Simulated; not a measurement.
# Pd2Mn2V2O8, PBE +U: a self-consistent calculation at fixed positions

Program: an electronic-structure code (development build), plane waves with its own PAW datasets. The cell is a known structure type with other elements put in, at an estimated volume. It was generated, and needn't be a real material.

## Input

Lengths are in Å, energies in eV and positions fractional. Keys for the starting density, mixing and convergence are left out.

```yaml
crystal:
  lattice:
    - [2.90865309, 4.42656087, 0.0]
    - [2.90865309, -4.42656087, 0.0]
    - [0.0, 0.0, -6.44356958]
  atoms:
    - { symbol: Pd, position: [0.3223, 0.6777, 0.25], spin: 1.0 }
    - { symbol: Pd, position: [0.6777, 0.3223, 0.75], spin: 1.0 }
    - { symbol: Mn, position: [0.0, 0.0, 0.5], spin: 4.5 }
    - { symbol: Mn, position: [0.0, 0.0, 0.0], spin: 4.5 }
    - { symbol: V, position: [0.64184, 0.35816, 0.25], spin: 2.0 }
    - { symbol: V, position: [0.35816, 0.64184, 0.75], spin: 2.0 }
    - { symbol: O, position: [0.7221, 0.7725, 0.75] }
    - { symbol: O, position: [0.2779, 0.2275, 0.25] }
    - { symbol: O, position: [0.7725, 0.7221, 0.25] }
    - { symbol: O, position: [0.2275, 0.2779, 0.75] }
    - { symbol: O, position: [0.2438, 0.7562, 0.5375] }
    - { symbol: O, position: [0.7562, 0.2438, 0.0375] }
    - { symbol: O, position: [0.7562, 0.2438, 0.4625] }
    - { symbol: O, position: [0.2438, 0.7562, 0.9625] }
kpoints:
  mp_grid: { grid: [4, 4, 3], shift: [0.0, 0.0, 0.0] }
magnetization:
  spin_polarized: true
scf:
  occupations: { method: fermi_dirac, width: 0.071 }
hamiltonian:
  pseudopotentials: { kind: paw }
  xc: pbe
  hubbard:
    projectors: all-electron-ortho-atomic
    sites:
      - { species: Mn, l: d, u_eff: 2.35 }
      - { species: Pd, l: d, u_eff: 1.36 }
      - { species: V, l: d, u_eff: 1.86 }
basis:
  ecutwfc: 420
```

## Result

- Free energy: -32102.0746 eV per cell, -2293.0053 eV per atom (its zero depends on the PAW datasets)
- Energy extrapolated to zero smearing: -32102.0513 eV per cell
- Valence electrons: 140
- k-points at the start of the run: 14
- Spin: collinear
- Total spin moment of the cell: about 8.2 μB

Electrons near each atom are the smooth valence density's integral over a sphere (radii in Å: Pd 1.40, Mn 1.40, V 1.40, O 0.95). The spheres may overlap, only waves up to 11 Å⁻¹ are summed, and the values aren't ionic charges. The spin moments are the program's own, from other spheres that don't overlap.

| Atom | Electrons | Spin moment, μB |
|---|---|---|
| Pd 1 | 17.45 | -0.49 |
| Pd 2 | 17.45 | -0.49 |
| Mn 3 | 14.07 | 4.16 |
| Mn 4 | 14.07 | 4.16 |
| V 5 | 14.54 | 0.13 |
| V 6 | 14.54 | 0.13 |
| O 7 | 5.72 | -0.03 |
| O 8 | 5.72 | -0.03 |
| O 9 | 5.72 | -0.03 |
| O 10 | 5.72 | -0.03 |
| O 11 | 5.78 | -0.04 |
| O 12 | 5.78 | -0.04 |
| O 13 | 5.78 | -0.04 |
| O 14 | 5.78 | -0.04 |

Long-wave Fourier components of the smooth valence density, as its integral over the cell times exp(-iG·r), in electrons:

| h k l | d, Å | Re | Im |
|---|---|---|---|
| 0 1 0 | 4.862 | -0.65 | 0.00 |
| 1 0 0 | 4.862 | -0.65 | 0.00 |
| 1 -1 0 | 4.427 | 1.37 | 0.00 |
| 0 1 1 | 3.881 | 4.96 | 0.00 |
| 0 1 -1 | 3.881 | -4.96 | 0.00 |
| 1 0 1 | 3.881 | -4.96 | 0.00 |
| 1 0 -1 | 3.881 | 4.96 | 0.00 |
| 1 -1 1 | 3.649 | -2.96 | 0.00 |
| 1 -1 -1 | 3.649 | 2.96 | 0.00 |
| 0 0 2 | 3.222 | -22.5 | 0.00 |
| 1 1 0 | 2.909 | 58.6 | 0.00 |
| 0 1 2 | 2.686 | 39.0 | 0.00 |
| 0 1 -2 | 2.686 | 39.0 | 0.00 |
| 1 0 2 | 2.686 | 39.0 | 0.00 |

This state isn't known to be the ground state.
